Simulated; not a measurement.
# HgAs2Cs4, ωPBEh: a self-consistent calculation at fixed positions

Program: an electronic-structure code (development build), plane waves with its own PAW datasets. The cell is a known structure type with other elements put in, then strained and with its atoms displaced. It was generated, and needn't be a real material.

## Input

Lengths are in Å, energies in eV and positions fractional. Keys for the starting density, mixing and convergence are left out.

```yaml
crystal:
  lattice:
    - [3.006714, 5.087344, -0.016259]
    - [-3.019275, 5.094597, -0.000987]
    - [-3.039553, 1.684662, 9.866012]
  atoms:
    - { symbol: Hg, position: [0.997997, 0.97788, 0.023161] }
    - { symbol: As, position: [0.094382, 0.831792, 0.249312] }
    - { symbol: As, position: [0.896643, 0.158084, 0.721809] }
    - { symbol: Cs, position: [0.341257, 0.265685, 0.134375] }
    - { symbol: Cs, position: [0.616772, 0.732167, 0.839584] }
    - { symbol: Cs, position: [0.225499, 0.629475, 0.612022] }
    - { symbol: Cs, position: [0.780827, 0.422613, 0.381225] }
kpoints:
  mp_grid: { grid: [2, 3, 1], shift: [0, 0, 0] }
magnetization:
  spin_polarized: false
scf:
  occupations: { method: fermi_dirac }
hamiltonian:
  pseudopotentials: { kind: paw }
  xc: wpbeh
basis:
  ecutwfc: 420
```

## Result

The hybrid ran on the mesh above. Its free energy and density were then corrected to a 4×4×2 mesh, by adding the change that a PBE run showed between the two meshes.

- Free energy: -46207.3783 eV per cell, -6601.0540 eV per atom (its zero depends on the PAW datasets)
- Valence electrons: 86
- k-points at the start of the run: 4
- Spin: not polarised

Electrons near each atom are the smooth valence density's integral over a sphere (radii in Å: Hg 1.40, As 1.40, Cs 1.40). The spheres may overlap, only waves up to 11 Å⁻¹ are summed, and the values aren't ionic charges.

| Atom | Electrons |
|---|---|
| Hg 1 | 18.76 |
| As 2 | 14.29 |
| As 3 | 13.91 |
| Cs 4 | 6.70 |
| Cs 5 | 6.69 |
| Cs 6 | 6.70 |
| Cs 7 | 6.69 |

Long-wave Fourier components of the smooth valence density, as its integral over the cell times exp(-iG·r), in electrons:

| h k l | d, Å | Re | Im |
|---|---|---|---|
| 0 0 1 | 9.861 | 14.0 | -2.35 |
| 0 1 1 | 5.115 | 30.1 | 1.31 |
| 1 0 0 | 5.097 | 32.6 | -0.19 |
| 1 1 0 | 5.020 | 37.8 | 1.87 |
| 0 0 2 | 4.931 | -11.4 | -9.87 |
| 1 0 -1 | 4.898 | 23.0 | 2.26 |
| 0 1 0 | 4.894 | 19.6 | 4.16 |
| 1 1 1 | 4.809 | 15.8 | 3.38 |
| 0 1 2 | 4.254 | -4.59 | -7.93 |
| 1 0 1 | 4.231 | -4.97 | -6.03 |
| 1 1 -1 | 4.200 | -4.12 | 3.80 |
| 1 0 -2 | 3.909 | 10.6 | 6.82 |
| 0 1 -1 | 3.897 | 8.75 | 3.26 |
| 1 1 2 | 3.853 | 8.43 | -6.26 |

This state isn't known to be the ground state.
